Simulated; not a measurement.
# PdCoO2, r2SCANh: a self-consistent calculation at fixed positions

Program: an electronic-structure code (development build), plane waves with its own PAW datasets. The cell is strained, with displaced atoms. It was generated, and needn't be a real material.

## Input

Lengths are in Å, energies in eV and positions fractional. Keys for the starting density, mixing and convergence are left out.

```yaml
crystal:
  lattice:
    - [1.362234, 2.342574, -0.004051]
    - [-1.391932, 2.35972, -0.009575]
    - [0.021471, -1.583913, 5.731472]
  atoms:
    - { symbol: Pd, position: [0.996297, 0.005005, 0.999907], spin: 1.0 }
    - { symbol: Co, position: [0.495434, 0.493169, 0.503074], spin: -3.0 }
    - { symbol: O, position: [0.105979, 0.130184, 0.339515] }
    - { symbol: O, position: [0.875982, 0.904932, 0.661311] }
kpoints:
  mp_grid: { grid: [5, 5, 2], shift: [0, 0, 0] }
magnetization:
  spin_polarized: true
scf:
  occupations: { method: fermi_dirac }
hamiltonian:
  pseudopotentials: { kind: paw }
  xc: r2scanh
basis:
  ecutwfc: 500
```

## Result

The hybrid ran on the mesh above. Its free energy and density were then corrected to a 8×7×3 mesh, by adding the change that an r2SCAN run showed between the two meshes.

- Free energy: -13251.3368 eV per cell, -3312.8342 eV per atom (its zero depends on the PAW datasets)
- Valence electrons: 47
- k-points at the start of the run: 26
- Spin: collinear
- Total spin moment of the cell: about -0.2 μB

Electrons near each atom are the smooth valence density's integral over a sphere (radii in Å: Pd 1.40, Co 1.39, O 0.95). The spheres may overlap, only waves up to 11 Å⁻¹ are summed, and the values aren't ionic charges. The spin moments are the program's own, from other spheres that don't overlap.

| Atom | Electrons | Spin moment, μB |
|---|---|---|
| Pd 1 | 17.69 | -0.28 |
| Co 2 | 19.05 | -0.01 |
| O 3 | 5.92 | -0.02 |
| O 4 | 5.93 | -0.02 |

Long-wave Fourier components of the smooth valence density, as its integral over the cell times exp(-iG·r), in electrons:

| h k l | d, Å | Re | Im |
|---|---|---|---|
| 0 0 1 | 5.727 | -5.45 | 0.32 |
| 0 0 2 | 2.863 | 19.7 | -0.43 |
| 0 1 0 | 2.365 | 3.85 | -1.37 |
| 1 0 0 | 2.342 | 3.73 | 0.21 |
| 1 1 -1 | 2.331 | 3.82 | -1.34 |
| 0 1 -1 | 2.306 | 20.6 | 0.26 |
| 1 0 -1 | 2.279 | 20.5 | 0.78 |
| 1 1 0 | 2.264 | 20.2 | 0.63 |
| 0 1 1 | 2.083 | 11.7 | 0.69 |
| 1 0 1 | 2.071 | 11.6 | -0.05 |
| 1 1 -2 | 2.067 | 11.5 | 1.31 |
| 0 1 -2 | 1.968 | -7.58 | -0.44 |
| 1 0 -2 | 1.947 | -7.58 | -0.81 |
| 1 1 1 | 1.935 | -7.52 | -0.24 |

This state isn't known to be the ground state. A hybrid can settle in a wrong state on a partly filled d or f shell, so these values are doubtful.
